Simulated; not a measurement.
# Pd4Nd2Si4, PBE: a self-consistent calculation at fixed positions

Program: an electronic-structure code (development build), plane waves with its own PAW datasets. The cell is strained, with displaced atoms. It was generated, and needn't be a real material.

## Input

Lengths are in Å, energies in eV and positions fractional. Keys for the starting density, mixing and convergence are left out.

```yaml
crystal:
  lattice:
    - [-2.121706, 6.569587, 5.306264]
    - [4.317942, 0.064819, -0.050961]
    - [2.251344, 2.100778, -5.137612]
  atoms:
    - { symbol: Pd, position: [0.372692, 0.244701, 0.866311] }
    - { symbol: Pd, position: [0.865148, 0.244879, 0.370189] }
    - { symbol: Pd, position: [0.108538, 0.743756, 0.61191] }
    - { symbol: Pd, position: [0.629617, 0.763558, 0.121524] }
    - { symbol: Nd, position: [0.994357, 0.013548, 0.971297] }
    - { symbol: Nd, position: [0.489761, 0.982676, 0.497638] }
    - { symbol: Si, position: [0.185591, 0.371618, 0.436435] }
    - { symbol: Si, position: [0.694148, 0.402774, 0.935323] }
    - { symbol: Si, position: [0.307619, 0.625442, 0.050586] }
    - { symbol: Si, position: [0.805367, 0.579991, 0.568776] }
kpoints:
  mp_grid: { grid: [3, 5, 4], shift: [0.5, 0.0, 0.0] }
magnetization:
  spin_polarized: false
scf:
  occupations: { method: fermi_dirac }
  lower_state_search: "off"
hamiltonian:
  pseudopotentials: { kind: paw }
  xc: pbe
basis:
  ecutwfc: 420
```

## Result

- Free energy: -45101.8102 eV per cell, -4510.1810 eV per atom (its zero depends on the PAW datasets)
- Energy extrapolated to zero smearing: -45101.1425 eV per cell
- Valence electrons: 116
- k-points at the start of the run: 31
- Spin: not polarised

Electrons near each atom are the smooth valence density's integral over a sphere (radii in Å: Pd 1.40, Nd 1.40, Si 1.40). The spheres may overlap, only waves up to 11 Å⁻¹ are summed, and the values aren't ionic charges.

| Atom | Electrons |
|---|---|
| Pd 1 | 17.40 |
| Pd 2 | 17.41 |
| Pd 3 | 17.40 |
| Pd 4 | 17.37 |
| Nd 5 | 11.45 |
| Nd 6 | 11.43 |
| Si 7 | 3.38 |
| Si 8 | 3.46 |
| Si 9 | 3.35 |
| Si 10 | 3.49 |

Long-wave Fourier components of the smooth valence density, as its integral over the cell times exp(-iG·r), in electrons:

| h k l | d, Å | Re | Im |
|---|---|---|---|
| 1 0 0 | 8.100 | 1.08 | 1.91 |
| 0 0 1 | 5.281 | -0.96 | 1.62 |
| 1 0 -1 | 5.150 | -40.5 | -0.40 |
| 2 0 0 | 4.050 | 11.6 | 1.86 |
| 1 -1 -1 | 4.015 | 11.2 | -0.84 |
| 0 1 0 | 3.946 | 12.8 | -0.05 |
| 1 0 1 | 3.938 | 11.6 | 2.28 |
| 0 1 1 | 3.845 | 2.07 | -1.41 |
| 2 0 -1 | 3.779 | -0.71 | -4.54 |
| 1 -1 0 | 3.727 | -0.65 | 0.60 |
| 2 -1 -1 | 3.392 | 0.30 | 1.90 |
| 1 1 0 | 3.392 | -1.79 | 0.34 |
| 1 1 1 | 3.105 | -29.4 | -1.87 |
| 2 -1 0 | 3.011 | -29.5 | -2.21 |

This state isn't known to be the ground state.
